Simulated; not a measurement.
# Al2V4O8, a composed functional: a self-consistent calculation at fixed positions

Program: an electronic-structure code (development build), plane waves with its own PAW datasets. The cell is strained, with displaced atoms. It was generated, and needn't be a real material.

## Input

Lengths are in Å, energies in eV and positions fractional. Keys for the starting density, mixing and convergence are left out.

```yaml
crystal:
  lattice:
    - [0.146459, 4.119964, 4.135547]
    - [4.074626, 0.037264, 4.244742]
    - [3.991947, 4.146479, 0.119943]
  atoms:
    - { symbol: Al, position: [0.991619, 0.996657, 0.974707] }
    - { symbol: Al, position: [0.211095, 0.261273, 0.243797] }
    - { symbol: V, position: [0.630256, 0.616619, 0.5946] }
    - { symbol: V, position: [0.167799, 0.629502, 0.613011] }
    - { symbol: V, position: [0.638705, 0.594715, 0.125241] }
    - { symbol: V, position: [0.6153, 0.128836, 0.628167] }
    - { symbol: O, position: [0.387965, 0.353582, 0.393068] }
    - { symbol: O, position: [0.377578, 0.868679, 0.897407] }
    - { symbol: O, position: [0.382257, 0.361299, 0.861671] }
    - { symbol: O, position: [0.88881, 0.354343, 0.893954] }
    - { symbol: O, position: [0.881728, 0.374071, 0.371733] }
    - { symbol: O, position: [0.881489, 0.862787, 0.922262] }
    - { symbol: O, position: [0.375906, 0.896956, 0.368421] }
    - { symbol: O, position: [0.874922, 0.844607, 0.392273] }
kpoints:
  mp_grid: { grid: [4, 4, 4], shift: [0.5, 0.0, 0.0] }
magnetization:
  spin_polarized: false
scf:
  occupations: { method: fermi_dirac }
  lower_state_search: "off"
hamiltonian:
  pseudopotentials: { kind: paw }
  xc: { exchange: slater, correlation: vwn5 }
basis:
  ecutwfc: 420
```

## Result

- Free energy: -16921.8533 eV per cell, -1208.7038 eV per atom (its zero depends on the PAW datasets)
- Energy extrapolated to zero smearing: -16921.7186 eV per cell
- Valence electrons: 106
- k-points at the start of the run: 32
- Spin: not polarised

Electrons near each atom are the smooth valence density's integral over a sphere (radii in Å: Al 1.40, V 1.40, O 0.95). The spheres may overlap, only waves up to 11 Å⁻¹ are summed, and the values aren't ionic charges.

| Atom | Electrons |
|---|---|
| Al 1 | 5.45 |
| Al 2 | 5.01 |
| V 3 | 13.07 |
| V 4 | 12.97 |
| V 5 | 13.04 |
| V 6 | 13.11 |
| O 7 | 5.75 |
| O 8 | 5.75 |
| O 9 | 5.88 |
| O 10 | 5.80 |
| O 11 | 6.00 |
| O 12 | 5.91 |
| O 13 | 5.81 |
| O 14 | 5.74 |

Long-wave Fourier components of the smooth valence density, as the integral over the cell of the density times exp(-iG·r), in electrons:

| h k l | d, Å | Re | Im |
|---|---|---|---|
| 1 1 1 | 4.813 | -15.7 | -10.7 |
| 0 1 0 | 4.754 | -14.5 | 11.0 |
| 0 0 1 | 4.625 | -14.1 | 10.2 |
| 1 0 0 | 4.583 | -14.7 | 12.1 |
| 1 1 0 | 4.125 | 1.68 | -0.53 |
| 1 0 1 | 4.114 | 7.24 | -0.50 |
| 0 1 1 | 3.955 | 3.76 | 0.28 |
| 1 2 1 | 2.939 | 0.44 | 1.51 |
| 2 1 1 | 2.916 | 1.94 | 5.88 |
| 0 1 -1 | 2.910 | 0.82 | -1.79 |
| 1 1 2 | 2.874 | 1.99 | -4.82 |
| 1 -1 0 | 2.829 | 0.54 | -3.48 |
| 1 0 -1 | 2.777 | 0.91 | 3.28 |
| 2 2 1 | 2.523 | 7.09 | -11.5 |

This state isn't known to be the ground state.
